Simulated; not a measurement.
# F6K2IrCl, PBE: a self-consistent calculation at fixed positions

Program: an electronic-structure code (development build), plane waves with its own PAW datasets. The cell is a crystal's, with a point defect. It was generated, and needn't be a real material.

## Input

Lengths are in Å, energies in eV and positions fractional. Keys for the starting density, mixing and convergence are left out.

```yaml
crystal:
  lattice:
    - [6.158915, 0.048129, 0.004631]
    - [-3.037777, 5.301984, -0.046233]
    - [0.00372, -0.04074, 4.979066]
  atoms:
    - { symbol: F, position: [0.189643, 0.842516, 0.240994] }
    - { symbol: F, position: [0.187948, 0.365143, 0.207113] }
    - { symbol: F, position: [0.686865, 0.826564, 0.239362] }
    - { symbol: F, position: [0.852964, 0.18188, 0.744998] }
    - { symbol: F, position: [0.323891, 0.168999, 0.780153] }
    - { symbol: F, position: [0.80852, 0.666268, 0.767925] }
    - { symbol: K, position: [0.343945, 0.655526, 0.69485] }
    - { symbol: K, position: [0.66778, 0.351285, 0.317399] }
    - { symbol: Ir, position: [0.026546, 0.995786, 0.993339] }
    - { symbol: Cl, position: [0.02224, 0.144921, 0.57416] }
kpoints:
  mp_grid: { grid: [4, 4, 4], shift: [0.5, 0.5, 0.0] }
magnetization:
  spin_polarized: false
scf:
  occupations: { method: fermi_dirac }
  lower_state_search: "off"
hamiltonian:
  pseudopotentials: { kind: paw }
  xc: pbe
basis:
  ecutwfc: 420
```

## Result

- Free energy: -20934.7844 eV per cell, -2093.4784 eV per atom (its zero depends on the PAW datasets)
- Energy extrapolated to zero smearing: -20934.7418 eV per cell
- Valence electrons: 84
- k-points at the start of the run: 32
- Spin: not polarised

Electrons near each atom are the smooth valence density's integral over a sphere (radii in Å: F 0.96, K 1.40, Ir 1.40, Cl 1.28). The spheres may overlap, only waves up to 11 Å⁻¹ are summed, and the values aren't ionic charges.

| Atom | Electrons |
|---|---|
| F 1 | 6.64 |
| F 2 | 6.65 |
| F 3 | 6.64 |
| F 4 | 7.03 |
| F 5 | 6.76 |
| F 6 | 6.65 |
| K 7 | 7.82 |
| K 8 | 7.79 |
| Ir 9 | 15.97 |
| Cl 10 | 7.67 |

Long-wave Fourier components of the smooth valence density, as its integral over the cell times exp(-iG·r), in electrons:

| h k l | d, Å | Re | Im |
|---|---|---|---|
| 1 0 0 | 5.368 | 17.4 | -3.56 |
| 0 1 0 | 5.325 | 13.8 | -3.09 |
| 1 -1 0 | 5.295 | 20.1 | 1.92 |
| 0 0 1 | 4.979 | 7.94 | 2.96 |
| 0 1 -1 | 3.667 | 7.31 | 1.00 |
| 1 0 -1 | 3.663 | 10.7 | -6.67 |
| 1 -1 1 | 3.645 | 10.2 | -1.31 |
| 1 0 1 | 3.638 | 9.31 | -0.91 |
| 1 -1 -1 | 3.610 | 13.9 | -7.85 |
| 0 1 1 | 3.607 | 14.9 | 4.44 |
| 1 1 0 | 3.097 | 11.0 | -6.17 |
| 2 -1 0 | 3.079 | 11.8 | 2.36 |
| 1 -2 0 | 3.055 | 8.49 | -1.89 |
| 2 0 0 | 2.684 | -12.2 | -1.81 |

This state isn't known to be the ground state.
